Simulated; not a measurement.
# F6KRb2Bi, a composed functional: a self-consistent calculation at fixed positions

Program: an electronic-structure code (development build), plane waves with its own PAW datasets. The cell is a known structure type with other elements put in, at an estimated volume, with no exact symmetry. It was generated, and needn't be a real material.

## Input

Lengths are in Å, energies in eV and positions fractional. Keys for the starting density, mixing and convergence are left out.

```yaml
crystal:
  lattice:
    - [-0.06945288, 4.84662572, 4.77294802]
    - [4.59815229, -0.01048082, 4.71397596]
    - [4.47131718, 4.66081756, 0.11635529]
  atoms:
    - { symbol: F, position: [0.714113, 0.241978, 0.217379] }
    - { symbol: F, position: [0.231606, 0.759628, 0.199907] }
    - { symbol: F, position: [0.215616, 0.799699, 0.763066] }
    - { symbol: F, position: [0.722444, 0.256754, 0.786824] }
    - { symbol: F, position: [0.228868, 0.189535, 0.807184] }
    - { symbol: F, position: [0.800692, 0.772466, 0.210352] }
    - { symbol: K, position: [0.459431, 0.499944, 0.518585] }
    - { symbol: Rb, position: [0.232516, 0.328833, 0.19861] }
    - { symbol: Rb, position: [0.732137, 0.792508, 0.767738] }
    - { symbol: Bi, position: [0.017833, 0.965167, 0.030286] }
kpoints:
  mp_grid: { grid: [3, 4, 4], shift: [0.0, 0.5, 0.0] }
magnetization:
  spin_polarized: false
scf:
  occupations: { method: fermi_dirac, width: 0.0852 }
  lower_state_search: "off"
hamiltonian:
  pseudopotentials: { kind: paw }
  xc:
    exchange: { pbe: { weight: 1.0, kappa: 1.186, mu: 0.2055 } }
    correlation: pbesol
basis:
  ecutwfc: 420
```

## Result

- Free energy: -25342.6827 eV per cell, -2534.2683 eV per atom (its zero depends on the PAW datasets)
- Energy extrapolated to zero smearing: -25342.6827 eV per cell
- Valence electrons: 84
- k-points at the start of the run: 24
- Spin: not polarised

Electrons near each atom are the smooth valence density's integral over a sphere (radii in Å: F 0.96, K 1.40, Rb 1.40, Bi 1.40). The spheres may overlap, only waves up to 11 Å⁻¹ are summed, and the values aren't ionic charges.

| Atom | Electrons |
|---|---|
| F 1 | 6.71 |
| F 2 | 6.86 |
| F 3 | 6.78 |
| F 4 | 6.67 |
| F 5 | 6.77 |
| F 6 | 6.80 |
| K 7 | 7.91 |
| Rb 8 | 7.46 |
| Rb 9 | 7.44 |
| Bi 10 | 13.63 |

Long-wave Fourier components of the smooth valence density, as its integral over the cell times exp(-iG·r), in electrons:

| h k l | d, Å | Re | Im |
|---|---|---|---|
| 1 0 0 | 5.509 | 7.12 | -3.23 |
| 0 1 0 | 5.423 | 8.67 | 2.85 |
| 1 1 1 | 5.402 | 12.9 | -0.65 |
| 0 0 1 | 5.227 | 16.5 | -0.89 |
| 1 0 1 | 4.753 | 18.1 | -5.58 |
| 1 1 0 | 4.683 | 19.8 | 8.24 |
| 0 1 1 | 4.566 | 18.9 | 4.34 |
| 2 1 1 | 3.400 | 12.0 | 2.19 |
| 1 -1 0 | 3.365 | 11.1 | -5.63 |
| 1 2 1 | 3.292 | 12.6 | -3.24 |
| 0 1 -1 | 3.275 | 11.7 | -3.04 |
| 1 0 -1 | 3.247 | 12.3 | 2.43 |
| 1 1 2 | 3.225 | 13.6 | -7.58 |
| 2 0 1 | 2.913 | -1.28 | -7.50 |

This state isn't known to be the ground state.
